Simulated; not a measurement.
# ZnWO6Sr2, PBE: a self-consistent calculation at fixed positions

Program: an electronic-structure code (development build), plane waves with its own PAW datasets. The cell is strained, with displaced atoms. It was generated, and needn't be a real material.

## Input

Lengths are in Å, energies in eV and positions fractional. Keys for the starting density, mixing and convergence are left out.

```yaml
crystal:
  lattice:
    - [-0.137036, 4.166049, 4.043278]
    - [4.022363, -0.055876, 3.962118]
    - [4.046702, 4.109228, -0.080215]
  atoms:
    - { symbol: Zn, position: [0.522954, 0.489815, 0.476505] }
    - { symbol: W, position: [0.964207, 0.974178, 0.025271] }
    - { symbol: O, position: [0.69623, 0.308387, 0.267227] }
    - { symbol: O, position: [0.260829, 0.742809, 0.266214] }
    - { symbol: O, position: [0.282893, 0.698282, 0.725083] }
    - { symbol: O, position: [0.730522, 0.276549, 0.734482] }
    - { symbol: O, position: [0.285936, 0.273446, 0.731717] }
    - { symbol: O, position: [0.707899, 0.718247, 0.252063] }
    - { symbol: Sr, position: [0.242232, 0.254734, 0.237403] }
    - { symbol: Sr, position: [0.761011, 0.76878, 0.718027] }
kpoints:
  mp_grid: { grid: [4, 4, 4], shift: [0.5, 0.0, 0.0] }
magnetization:
  spin_polarized: false
scf:
  occupations: { method: fermi_dirac }
  lower_state_search: "off"
hamiltonian:
  pseudopotentials: { kind: paw }
  xc: pbe
basis:
  ecutwfc: 420
```

## Result

- Free energy: -24195.4848 eV per cell, -2419.5485 eV per atom (its zero depends on the PAW datasets)
- Energy extrapolated to zero smearing: -24195.4351 eV per cell
- Valence electrons: 82
- k-points at the start of the run: 32
- Spin: not polarised

Electrons near each atom are the smooth valence density's integral over a sphere (radii in Å: Zn 1.40, W 1.40, O 0.95, Sr 1.40). The spheres may overlap, only waves up to 11 Å⁻¹ are summed, and the values aren't ionic charges.

| Atom | Electrons |
|---|---|
| Zn 1 | 14.32 |
| W 2 | 11.90 |
| O 3 | 5.75 |
| O 4 | 5.56 |
| O 5 | 5.55 |
| O 6 | 5.59 |
| O 7 | 5.57 |
| O 8 | 5.73 |
| Sr 9 | 7.97 |
| Sr 10 | 7.98 |

Long-wave Fourier components of the smooth valence density, as its integral over the cell times exp(-iG·r), in electrons:

| h k l | d, Å | Re | Im |
|---|---|---|---|
| 1 0 0 | 4.843 | -5.66 | 3.34 |
| 0 0 1 | 4.757 | -3.81 | -3.16 |
| 0 1 0 | 4.715 | -5.98 | 0.95 |
| 1 1 1 | 4.632 | -7.53 | 0.98 |
| 1 0 1 | 4.164 | 16.9 | 0.40 |
| 0 1 1 | 4.099 | 17.7 | 1.32 |
| 1 1 0 | 4.040 | 17.1 | 3.49 |
| 1 -1 0 | 2.962 | 17.1 | -2.20 |
| 1 0 -1 | 2.936 | 15.4 | -0.91 |
| 0 1 -1 | 2.901 | 14.7 | -0.05 |
| 2 1 1 | 2.899 | 15.9 | 3.21 |
| 1 1 2 | 2.882 | 14.8 | 4.74 |
| 1 2 1 | 2.822 | 16.4 | 1.39 |
| 2 0 1 | 2.529 | -6.48 | 2.11 |

This state isn't known to be the ground state.
